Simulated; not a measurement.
# Ca2Te2, r2SCAN: a self-consistent calculation at fixed positions

Program: an electronic-structure code (development build), plane waves with its own PAW datasets. The cell is strained, with displaced atoms. It was generated, and needn't be a real material.

## Input

Lengths are in Å, energies in eV and positions fractional. Keys for the starting density, mixing and convergence are left out.

```yaml
crystal:
  lattice:
    - [-3.383883, -0.00291, 3.267284]
    - [3.219862, 0.065398, 3.103263]
    - [0.068307, 6.699046, 0.062488]
  atoms:
    - { symbol: Ca, position: [0.006689, 0.010809, 0.996888] }
    - { symbol: Ca, position: [0.494633, 0.490332, 0.495309] }
    - { symbol: Te, position: [0.006013, 0.994292, 0.509522] }
    - { symbol: Te, position: [0.499743, 0.489639, 0.999091] }
kpoints:
  mp_grid: { grid: [4, 4, 3], shift: [0.5, 0.5, 0.0] }
magnetization:
  spin_polarized: false
scf:
  occupations: { method: fermi_dirac }
  lower_state_search: "off"
hamiltonian:
  pseudopotentials: { kind: paw }
  xc: r2scan
basis:
  ecutwfc: 500
```

## Result

- Free energy: -17640.5190 eV per cell, -4410.1297 eV per atom (its zero depends on the PAW datasets)
- Energy extrapolated to zero smearing: -17640.5190 eV per cell
- Valence electrons: 52
- k-points at the start of the run: 24
- Spin: not polarised

Electrons near each atom are the smooth valence density's integral over a sphere (radii in Å: Ca 1.40, Te 1.40). The spheres may overlap, only waves up to 11 Å⁻¹ are summed, and the values aren't ionic charges.

| Atom | Electrons |
|---|---|
| Ca 1 | 8.30 |
| Ca 2 | 8.30 |
| Te 3 | 14.22 |
| Te 4 | 14.22 |

Long-wave Fourier components of the smooth valence density, as the integral over the cell of the density times exp(-iG·r), in electrons:

| h k l | d, Å | Re | Im |
|---|---|---|---|
| 0 0 1 | 6.697 | 0.03 | 0.86 |
| 1 0 0 | 4.701 | -0.01 | -1.07 |
| 0 1 0 | 4.468 | 0.02 | -1.30 |
| 1 0 -1 | 3.848 | -9.65 | -0.59 |
| 1 0 1 | 3.847 | -9.60 | 1.31 |
| 0 1 1 | 3.766 | -9.47 | -0.25 |
| 0 1 -1 | 3.669 | -9.21 | -2.09 |
| 0 0 2 | 3.349 | 32.7 | -0.52 |
| 1 -1 0 | 3.298 | 32.3 | -1.41 |
| 1 1 0 | 3.182 | 31.3 | 0.55 |
| 1 -1 -1 | 2.984 | -0.01 | -0.17 |
| 1 -1 1 | 2.934 | 0.06 | 0.93 |
| 1 1 1 | 2.896 | 0.01 | 0.07 |
| 1 1 -1 | 2.852 | -0.04 | -1.00 |

This state isn't known to be the ground state.
